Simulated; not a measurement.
# YbB2Ru3, PBE +U: a self-consistent calculation at fixed positions

Program: an electronic-structure code (development build), plane waves with its own PAW datasets. The cell is strained, with displaced atoms. It was generated, and needn't be a real material.

## Input

Lengths are in Å, energies in eV and positions fractional. Keys for the starting density, mixing and convergence are left out.

```yaml
crystal:
  lattice:
    - [2.724633, 4.696473, 0.032008]
    - [-2.811562, 4.746661, 0.01836]
    - [0.007515, 0.016012, 3.002962]
  atoms:
    - { symbol: Yb, position: [0.000953, 0.987092, 0.016673] }
    - { symbol: B, position: [0.32104, 0.325142, 0.991789] }
    - { symbol: B, position: [0.593195, 0.684085, 0.017995] }
    - { symbol: Ru, position: [0.496601, 0.508132, 0.508329] }
    - { symbol: Ru, position: [0.483555, 0.968587, 0.521488] }
    - { symbol: Ru, position: [0.034117, 0.480402, 0.454092] }
kpoints:
  mp_grid: { grid: [4, 4, 6], shift: [0.5, 0.0, 0.0] }
magnetization:
  spin_polarized: true
scf:
  occupations: { method: fermi_dirac }
hamiltonian:
  pseudopotentials: { kind: paw }
  xc: pbe
  hubbard:
    projectors: all-electron-ortho-atomic
    sites: [{ species: Yb, l: f, u_eff: 6.68 }]
basis:
  ecutwfc: 420
```

## Result

- Free energy: -31743.0166 eV per cell, -5290.5028 eV per atom (its zero depends on the PAW datasets)
- Energy extrapolated to zero smearing: -31742.9412 eV per cell
- Valence electrons: 78
- k-points at the start of the run: 48
- Spin: collinear, with every site's spin moment under 0.01 μB

Electrons near each atom are the smooth valence density's integral over a sphere (radii in Å: Yb 1.40, B 1.15, Ru 1.40). The spheres may overlap, only waves up to 11 Å⁻¹ are summed, and the values aren't ionic charges.

| Atom | Electrons |
|---|---|
| Yb 1 | 22.29 |
| B 2 | 3.30 |
| B 3 | 3.52 |
| Ru 4 | 15.75 |
| Ru 5 | 15.65 |
| Ru 6 | 15.52 |

Eigenvalues of the Hubbard occupation matrices (spin up; spin down):

- Yb 1 4f: 0.98 0.98 0.99 0.99 0.99 0.99 1.00; 0.98 0.98 0.99 0.99 0.99 0.99 1.00

Long-wave Fourier components of the smooth valence density, as its integral over the cell times exp(-iG·r), in electrons:

| h k l | d, Å | Re | Im |
|---|---|---|---|
| 0 1 0 | 4.814 | 5.22 | 3.34 |
| 1 0 0 | 4.738 | 4.31 | -5.28 |
| 1 1 0 | 4.721 | 6.17 | -1.96 |
| 0 0 1 | 3.003 | -9.19 | -2.78 |
| 1 -1 0 | 2.768 | 9.35 | 3.94 |
| 1 2 0 | 2.758 | 9.94 | -0.30 |
| 2 1 0 | 2.715 | 8.23 | 8.44 |
| 0 1 1 | 2.549 | 21.5 | 1.62 |
| 1 0 1 | 2.547 | 21.7 | -3.02 |
| 0 1 -1 | 2.547 | 22.0 | -1.27 |
| 1 1 1 | 2.546 | 21.8 | 2.96 |
| 1 0 -1 | 2.525 | 22.1 | 7.44 |
| 1 1 -1 | 2.521 | 20.6 | 2.70 |
| 0 2 0 | 2.407 | 34.7 | 6.43 |

This state isn't known to be the ground state.
